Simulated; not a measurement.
# YAs, PBE: a self-consistent calculation at fixed positions

Program: an electronic-structure code (development build), plane waves with its own PAW datasets. The cell is strained, with displaced atoms. It was generated, and needn't be a real material.

## Input

Lengths are in Å, energies in eV and positions fractional. Keys for the starting density, mixing and convergence are left out.

```yaml
crystal:
  lattice:
    - [-2.4e-05, 2.990564, 2.990513]
    - [2.990579, 4.6e-05, 2.990442]
    - [2.990626, 2.990541, -1.0e-06]
  atoms:
    - { symbol: "Y", position: [0.026008, 0.974031, 0.000458] }
    - { symbol: As, position: [0.525589, 0.472676, 0.501423] }
kpoints:
  mp_grid: { grid: [5, 5, 5], shift: [0.0, 0.0, 0.0] }
magnetization:
  spin_polarized: false
scf:
  occupations: { method: fermi_dirac }
  lower_state_search: "off"
hamiltonian:
  pseudopotentials: { kind: paw }
  xc: pbe
basis:
  ecutwfc: 420
```

## Result

- Free energy: -8707.8667 eV per cell, -4353.9333 eV per atom (its zero depends on the PAW datasets)
- Energy extrapolated to zero smearing: -8707.8619 eV per cell
- Valence electrons: 26
- k-points at the start of the run: 63
- Spin: not polarised

Electrons near each atom are the smooth valence density's integral over a sphere (radii in Å: Y 1.40, As 1.40). The spheres may overlap, only waves up to 11 Å⁻¹ are summed, and the values aren't ionic charges.

| Atom | Electrons |
|---|---|
| Y 1 | 8.75 |
| As 2 | 14.18 |

Long-wave Fourier components of the smooth valence density, as its integral over the cell times exp(-iG·r), in electrons:

| h k l | d, Å | Re | Im |
|---|---|---|---|
| 1 0 0 | 3.453 | -4.96 | 0.79 |
| 0 0 1 | 3.453 | -5.02 | 0.08 |
| 1 1 1 | 3.453 | -5.02 | -0.04 |
| 0 1 0 | 3.453 | -4.94 | -0.91 |
| 0 1 1 | 2.991 | 15.1 | 2.46 |
| 1 0 1 | 2.990 | 15.0 | -2.56 |
| 1 1 0 | 2.990 | 15.3 | 0.11 |
| 1 1 2 | 2.115 | 10.7 | -0.07 |
| 1 0 -1 | 2.115 | 10.5 | -1.64 |
| 1 -1 0 | 2.115 | 10.1 | -3.47 |
| 2 1 1 | 2.115 | 10.5 | -1.71 |
| 1 2 1 | 2.115 | 10.5 | 1.80 |
| 0 1 -1 | 2.115 | 10.5 | 1.87 |
| 1 -1 -1 | 1.803 | -3.83 | 1.28 |

This state isn't known to be the ground state.
